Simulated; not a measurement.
# Cr2Co2As2, PBE: a self-consistent calculation at fixed positions

Program: an electronic-structure code (development build), plane waves with its own PAW datasets. The cell is a known structure type with other elements put in, at an estimated volume. It was generated, and needn't be a real material.

## Input

Lengths are in Å, energies in eV and positions fractional. Keys for the starting density, mixing and convergence are left out.

```yaml
crystal:
  lattice:
    - [3.62680407, 0.0, 0.0]
    - [0.0, 3.62680407, 0.0]
    - [0.0, 0.0, 6.31718799]
  atoms:
    - { symbol: Cr, position: [0.0, 0.5, 0.351], spin: 3, spin_axis: [1.0, 0.0, 0.0] }
    - { symbol: Cr, position: [0.5, 0.0, 0.649], spin: 3, spin_axis: [-0.5, 0.86602, 0.0] }
    - { symbol: Co, position: [0.0, 0.0, 0.0], spin: 3, spin_axis: [-0.49999, -0.86603, 0.0] }
    - { symbol: Co, position: [0.5, 0.5, 0.0], spin: 3, spin_axis: [1.0, 1.0e-05, 0.0] }
    - { symbol: As, position: [0.0, 0.5, 0.727] }
    - { symbol: As, position: [0.5, 0.0, 0.273] }
kpoints:
  mp_grid: { grid: [5, 5, 3], shift: [0.5, 0.5, 0.0] }
magnetization:
  noncollinear: true
  spin_orbit: false
scf:
  occupations: { method: methfessel_paxton, width: 0.0244 }
hamiltonian:
  pseudopotentials: { kind: paw }
  xc: pbe
basis:
  ecutwfc: 420
```

## Result

- Free energy: -26720.3160 eV per cell, -4453.3860 eV per atom (its zero depends on the PAW datasets)
- Energy extrapolated to zero smearing: -26720.3161 eV per cell
- Valence electrons: 92
- k-points at the start of the run: 18
- Spin: spinor wavefunctions
- Total spin moment of the cell: about (2.0, 3.2, 0.0) μB

Electrons near each atom are the smooth valence density's integral over a sphere (radii in Å: Cr 1.40, Co 1.39, As 1.40). The spheres may overlap, only waves up to 11 Å⁻¹ are summed, and the values aren't ionic charges. The spin moments are the program's own, under a smooth weight round each atom that overlaps its neighbours', so an atom can show some of a neighbour's spin and they needn't add up to the total.

| Atom | Electrons | Spin moment (x, y, z), μB |
|---|---|---|
| Cr 1 | 13.35 | 2.38, 0.33, 0.00 |
| Cr 2 | 13.35 | -0.84, 2.24, 0.00 |
| Co 3 | 16.86 | 0.14, 0.20, 0.00 |
| Co 4 | 16.86 | 0.14, 0.20, 0.00 |
| As 5 | 14.51 | 0.00, -0.01, 0.00 |
| As 6 | 14.51 | -0.01, 0.00, 0.00 |

Long-wave Fourier components of the smooth valence density, as its integral over the cell times exp(-iG·r), in electrons:

| h k l | d, Å | Re | Im |
|---|---|---|---|
| 0 0 1 | 6.317 | 12.7 | 0.00 |
| 0 0 2 | 3.159 | 0.33 | 0.00 |
| 0 1 1 | 3.145 | 0.00 | -4.89 |
| 0 1 -1 | 3.145 | 0.00 | 4.89 |
| 1 0 1 | 3.145 | 0.00 | 4.89 |
| 1 0 -1 | 3.145 | 0.00 | -4.89 |
| 1 1 0 | 2.564 | -11.6 | 0.00 |
| 1 -1 0 | 2.564 | -11.6 | 0.00 |
| 0 1 2 | 2.382 | 0.00 | -10.1 |
| 0 1 -2 | 2.382 | 0.00 | 10.1 |
| 1 0 2 | 2.382 | 0.00 | 10.1 |
| 1 0 -2 | 2.382 | 0.00 | -10.1 |
| 1 1 1 | 2.376 | 33.6 | 0.00 |
| 1 1 -1 | 2.376 | 33.6 | 0.00 |

A later search on this cell and these settings reached a state 1.0 meV per atom lower, so the state above isn't the ground state.
